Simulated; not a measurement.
# NC2O2H5Te, PBE: a self-consistent calculation at fixed positions

Program: an electronic-structure code (development build), plane waves with its own PAW datasets. The cell is a crystal's, with a point defect. It was generated, and needn't be a real material.

## Input

Lengths are in Å, energies in eV and positions fractional. Keys for the starting density, mixing and convergence are left out.

```yaml
crystal:
  lattice:
    - [0.791085, 3.4023, 2.810382]
    - [2.377304, -3.560707, 2.85246]
    - [3.269612, 3.655547, -2.838789]
  atoms:
    - { symbol: "N", position: [0.45207, 0.030995, 0.944661] }
    - { symbol: C, position: [0.87348, 0.739811, 0.389335] }
    - { symbol: C, position: [0.625405, 0.725904, 0.702236] }
    - { symbol: O, position: [0.873916, 0.534961, 0.172165] }
    - { symbol: O, position: [0.028543, 0.014919, 0.522683] }
    - { symbol: H, position: [0.409872, 0.554436, 0.636878] }
    - { symbol: H, position: [0.755994, 0.62185, 0.79263] }
    - { symbol: H, position: [0.330854, 0.020568, 0.111727] }
    - { symbol: H, position: [0.310707, 0.114331, 0.833552] }
    - { symbol: H, position: [0.661239, 0.206219, 0.981342] }
    - { symbol: Te, position: [0.624983, 0.155788, 0.417302] }
kpoints:
  mp_grid: { grid: [4, 4, 4], shift: [0.0, 0.5, 0.0] }
magnetization:
  spin_polarized: false
scf:
  occupations: { method: fermi_dirac }
  lower_state_search: "off"
hamiltonian:
  pseudopotentials: { kind: paw }
  xc: pbe
basis:
  ecutwfc: 420
```

## Result

- Free energy: -9072.6567 eV per cell, -824.7870 eV per atom (its zero depends on the PAW datasets)
- Energy extrapolated to zero smearing: -9072.6287 eV per cell
- Valence electrons: 46
- k-points at the start of the run: 32
- Spin: not polarised

Electrons near each atom are the smooth valence density's integral over a sphere (radii in Å: N 1.02, C 1.06, O 0.95, H 0.66, Te 1.40). The spheres may overlap, only waves up to 11 Å⁻¹ are summed, and the values aren't ionic charges.

| Atom | Electrons |
|---|---|
| N 1 | 5.28 |
| C 2 | 4.98 |
| C 3 | 4.02 |
| O 4 | 6.00 |
| O 5 | 5.64 |
| H 6 | 0.74 |
| H 7 | 0.78 |
| H 8 | 1.04 |
| H 9 | 0.65 |
| H 10 | 0.64 |
| Te 11 | 14.17 |

Long-wave Fourier components of the smooth valence density, as its integral over the cell times exp(-iG·r), in electrons:

| h k l | d, Å | Re | Im |
|---|---|---|---|
| 0 0 1 | 4.860 | -11.7 | -6.03 |
| 0 1 0 | 4.571 | 10.6 | -4.84 |
| 0 1 -1 | 4.489 | -3.09 | 3.06 |
| 1 0 0 | 4.305 | -5.46 | 14.0 |
| 1 0 1 | 3.750 | 5.76 | -10.4 |
| 1 -1 1 | 3.491 | -8.84 | 7.27 |
| 1 1 0 | 3.192 | -4.57 | 4.37 |
| 1 -1 0 | 3.079 | -6.73 | -9.06 |
| 1 0 -1 | 2.869 | -6.44 | -2.91 |
| 1 1 -1 | 2.827 | -14.4 | -9.84 |
| 0 1 1 | 2.765 | -9.65 | 5.34 |
| 0 1 -2 | 2.711 | 4.86 | -15.3 |
| 1 -1 2 | 2.642 | -1.27 | -9.06 |
| 0 2 -1 | 2.560 | 7.72 | 5.99 |

This state isn't known to be the ground state.
